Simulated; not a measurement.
# Mn2Ti4O8, r2SCAN: a self-consistent calculation at fixed positions

Program: an electronic-structure code (development build), plane waves with its own PAW datasets. The cell is a known structure type with other elements put in, at an estimated volume. It was generated, and needn't be a real material.

## Input

Lengths are in Å, energies in eV and positions fractional. Keys for the starting density, mixing and convergence are left out.

```yaml
crystal:
  lattice:
    - [0.0, 4.16815728, 4.16815728]
    - [4.16815728, 0.0, 4.16815728]
    - [4.16815728, 4.16815728, 0.0]
  atoms:
    - { symbol: Mn, position: [0.125, 0.125, 0.125] }
    - { symbol: Mn, position: [0.875, 0.875, 0.875] }
    - { symbol: Ti, position: [0.5, 0.5, 0.5] }
    - { symbol: Ti, position: [0.0, 0.5, 0.5] }
    - { symbol: Ti, position: [0.5, 0.5, 0.0] }
    - { symbol: Ti, position: [0.5, 0.0, 0.5] }
    - { symbol: O, position: [0.2607, 0.2607, 0.2607] }
    - { symbol: O, position: [0.2821, 0.7393, 0.7393] }
    - { symbol: O, position: [0.2607, 0.2607, 0.7179] }
    - { symbol: O, position: [0.7393, 0.2821, 0.7393] }
    - { symbol: O, position: [0.7179, 0.2607, 0.2607] }
    - { symbol: O, position: [0.7393, 0.7393, 0.7393] }
    - { symbol: O, position: [0.2607, 0.7179, 0.2607] }
    - { symbol: O, position: [0.7393, 0.7393, 0.2821] }
kpoints:
  mp_grid: { grid: [4, 4, 4], shift: [0.0, 0.0, 0.0] }
magnetization:
  spin_polarized: false
scf:
  occupations: { method: fermi_dirac }
  lower_state_search: "off"
hamiltonian:
  pseudopotentials: { kind: paw }
  xc: r2scan
basis:
  ecutwfc: 500
```

## Result

- Free energy: -22385.8079 eV per cell, -1598.9863 eV per atom (its zero depends on the PAW datasets)
- Energy extrapolated to zero smearing: -22385.5600 eV per cell
- Valence electrons: 126
- k-points at the start of the run: 8
- Spin: not polarised

Electrons near each atom are the smooth valence density's integral over a sphere (radii in Å: Mn 1.40, Ti 1.40, O 0.95). The spheres may overlap, only waves up to 11 Å⁻¹ are summed, and the values aren't ionic charges.

| Atom | Electrons |
|---|---|
| Mn 1 | 14.91 |
| Mn 2 | 14.91 |
| Ti 3 | 11.89 |
| Ti 4 | 11.89 |
| Ti 5 | 11.89 |
| Ti 6 | 11.89 |
| O 7 | 5.84 |
| O 8 | 5.84 |
| O 9 | 5.84 |
| O 10 | 5.84 |
| O 11 | 5.84 |
| O 12 | 5.84 |
| O 13 | 5.84 |
| O 14 | 5.84 |

Long-wave Fourier components of the smooth valence density, as its integral over the cell times exp(-iG·r), in electrons:

| h k l | d, Å | Re | Im |
|---|---|---|---|
| 0 1 0 | 4.813 | -5.40 | 0.00 |
| 1 0 0 | 4.813 | -5.40 | 0.00 |
| 1 1 1 | 4.813 | 5.40 | 0.00 |
| 0 0 1 | 4.813 | -5.40 | 0.00 |
| 1 1 2 | 2.947 | -21.2 | 0.00 |
| 1 2 1 | 2.947 | -21.2 | 0.00 |
| 1 -1 0 | 2.947 | 21.2 | 0.00 |
| 2 1 1 | 2.947 | -21.2 | 0.00 |
| 0 1 -1 | 2.947 | 21.2 | 0.00 |
| 1 0 -1 | 2.947 | 21.2 | 0.00 |
| 0 1 2 | 2.514 | -24.5 | 0.00 |
| 0 2 1 | 2.514 | -24.5 | 0.00 |
| 1 0 2 | 2.514 | -24.5 | 0.00 |
| 1 1 -1 | 2.514 | 24.5 | 0.00 |

This state isn't known to be the ground state.
